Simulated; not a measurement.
# Tl4K4O4, r2SCAN: a self-consistent calculation at fixed positions

Program: an electronic-structure code (development build), plane waves with its own PAW datasets. The cell is strained, with displaced atoms. It was generated, and needn't be a real material.

## Input

Lengths are in Å, energies in eV and positions fractional. Keys for the starting density, mixing and convergence are left out.

```yaml
crystal:
  lattice:
    - [-0.094101, 7.365374, 0.047349]
    - [6.606665, -1.924959, -0.075675]
    - [1.886211, -0.062604, -6.149851]
  atoms:
    - { symbol: Tl, position: [0.17761, 0.737941, 0.850029] }
    - { symbol: Tl, position: [0.658859, 0.712315, 0.860632] }
    - { symbol: Tl, position: [0.312641, 0.252786, 0.161836] }
    - { symbol: Tl, position: [0.822585, 0.274884, 0.15696] }
    - { symbol: K, position: [0.040294, 0.256109, 0.642924] }
    - { symbol: K, position: [0.558691, 0.243009, 0.663899] }
    - { symbol: K, position: [0.436603, 0.749989, 0.362342] }
    - { symbol: K, position: [0.928693, 0.736688, 0.352154] }
    - { symbol: O, position: [0.383454, 0.471356, 0.79804] }
    - { symbol: O, position: [0.892083, 0.535648, 0.733141] }
    - { symbol: O, position: [0.133356, 0.499277, 0.229852] }
    - { symbol: O, position: [0.632443, 0.493583, 0.258584] }
kpoints:
  mp_grid: { grid: [3, 3, 3], shift: [0.0, 0.5, 0.5] }
magnetization:
  spin_polarized: false
scf:
  occupations: { method: fermi_dirac }
  lower_state_search: "off"
hamiltonian:
  pseudopotentials: { kind: paw }
  xc: r2scan
basis:
  ecutwfc: 500
```

## Result

- Free energy: -54280.5347 eV per cell, -4523.3779 eV per atom (its zero depends on the PAW datasets)
- Energy extrapolated to zero smearing: -54280.5347 eV per cell
- Valence electrons: 112
- k-points at the start of the run: 14
- Spin: not polarised

Electrons near each atom are the smooth valence density's integral over a sphere (radii in Å: Tl 1.40, K 1.40, O 0.95). The spheres may overlap, only waves up to 11 Å⁻¹ are summed, and the values aren't ionic charges.

| Atom | Electrons |
|---|---|
| Tl 1 | 11.21 |
| Tl 2 | 11.23 |
| Tl 3 | 11.22 |
| Tl 4 | 11.20 |
| K 5 | 7.86 |
| K 6 | 7.87 |
| K 7 | 7.85 |
| K 8 | 7.93 |
| O 9 | 5.56 |
| O 10 | 5.54 |
| O 11 | 5.54 |
| O 12 | 5.53 |

Long-wave Fourier components of the smooth valence density, as the integral over the cell of the density times exp(-iG·r), in electrons:

| h k l | d, Å | Re | Im |
|---|---|---|---|
| 1 0 0 | 7.026 | -0.23 | 0.01 |
| 0 1 0 | 6.274 | -28.9 | -0.18 |
| 0 0 1 | 6.131 | 8.68 | -0.83 |
| 1 -1 0 | 5.584 | -0.49 | -2.53 |
| 0 1 1 | 5.249 | -14.9 | 0.24 |
| 1 0 1 | 4.795 | -1.88 | -3.31 |
| 1 -1 -1 | 4.646 | 1.03 | 0.83 |
| 1 0 -1 | 4.462 | -1.97 | -1.19 |
| 1 1 0 | 4.108 | -1.34 | -1.98 |
| 1 1 1 | 3.870 | -0.39 | 2.37 |
| 0 1 -1 | 3.843 | 5.79 | 0.12 |
| 1 -1 1 | 3.753 | 2.76 | 0.57 |
| 2 -1 0 | 3.553 | -9.00 | 0.13 |
| 2 0 0 | 3.513 | -1.74 | 0.26 |

This state isn't known to be the ground state.
